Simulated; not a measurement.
# O6Ba2TaCo, r2SCAN: a self-consistent calculation at fixed positions

Program: an electronic-structure code (development build), plane waves with its own PAW datasets. The cell is a known structure type with other elements put in, then strained and with its atoms displaced. It was generated, and needn't be a real material.

## Input

Lengths are in Å, energies in eV and positions fractional. Keys for the starting density, mixing and convergence are left out.

```yaml
crystal:
  lattice:
    - [-0.074853, 4.05303, 4.070333]
    - [3.943405, 0.007966, 3.987513]
    - [3.995427, 4.022233, -0.044056]
  atoms:
    - { symbol: O, position: [0.74711, 0.254953, 0.254712] }
    - { symbol: O, position: [0.264996, 0.750206, 0.250577] }
    - { symbol: O, position: [0.273874, 0.720434, 0.733805] }
    - { symbol: O, position: [0.737575, 0.258712, 0.738377] }
    - { symbol: O, position: [0.268109, 0.251984, 0.754539] }
    - { symbol: O, position: [0.743851, 0.720885, 0.26501] }
    - { symbol: Ba, position: [0.259538, 0.252426, 0.229815] }
    - { symbol: Ba, position: [0.736895, 0.754733, 0.748551] }
    - { symbol: Ta, position: [0.508781, 0.497019, 0.501752] }
    - { symbol: Co, position: [0.999154, 0.012856, 0.98315] }
kpoints:
  mp_grid: { grid: [4, 4, 4], shift: [0.5, 0.0, 0.0] }
magnetization:
  spin_polarized: false
scf:
  occupations: { method: fermi_dirac }
  lower_state_search: "off"
hamiltonian:
  pseudopotentials: { kind: paw }
  xc: r2scan
basis:
  ecutwfc: 500
```

## Result

- Free energy: -30426.7061 eV per cell, -3042.6706 eV per atom (its zero depends on the PAW datasets)
- Energy extrapolated to zero smearing: -30426.7040 eV per cell
- Valence electrons: 86
- k-points at the start of the run: 32
- Spin: not polarised

Electrons near each atom are the smooth valence density's integral over a sphere (radii in Å: O 0.95, Ba 1.40, Ta 1.40, Co 1.39). The spheres may overlap, only waves up to 11 Å⁻¹ are summed, and the values aren't ionic charges.

| Atom | Electrons |
|---|---|
| O 1 | 5.75 |
| O 2 | 5.73 |
| O 3 | 5.83 |
| O 4 | 5.81 |
| O 5 | 5.76 |
| O 6 | 5.80 |
| Ba 7 | 7.41 |
| Ba 8 | 7.41 |
| Ta 9 | 12.64 |
| Co 10 | 16.41 |

Long-wave Fourier components of the smooth valence density, as its integral over the cell times exp(-iG·r), in electrons:

| h k l | d, Å | Re | Im |
|---|---|---|---|
| 1 0 0 | 4.726 | 1.72 | 0.66 |
| 0 0 1 | 4.678 | 4.44 | 1.62 |
| 1 1 1 | 4.610 | 1.82 | 0.80 |
| 0 1 0 | 4.599 | 2.85 | -1.51 |
| 1 1 0 | 4.049 | 22.3 | -2.01 |
| 1 0 1 | 4.034 | 22.1 | -1.48 |
| 0 1 1 | 4.005 | 22.4 | -0.93 |
| 1 0 -1 | 2.893 | 15.9 | -1.55 |
| 2 1 1 | 2.871 | 16.0 | 0.57 |
| 1 -1 0 | 2.850 | 15.7 | 0.80 |
| 0 1 -1 | 2.844 | 15.4 | -3.00 |
| 1 1 2 | 2.834 | 15.4 | 0.36 |
| 1 2 1 | 2.804 | 15.7 | -2.53 |
| 2 1 0 | 2.468 | 7.05 | -0.21 |

This state isn't known to be the ground state.
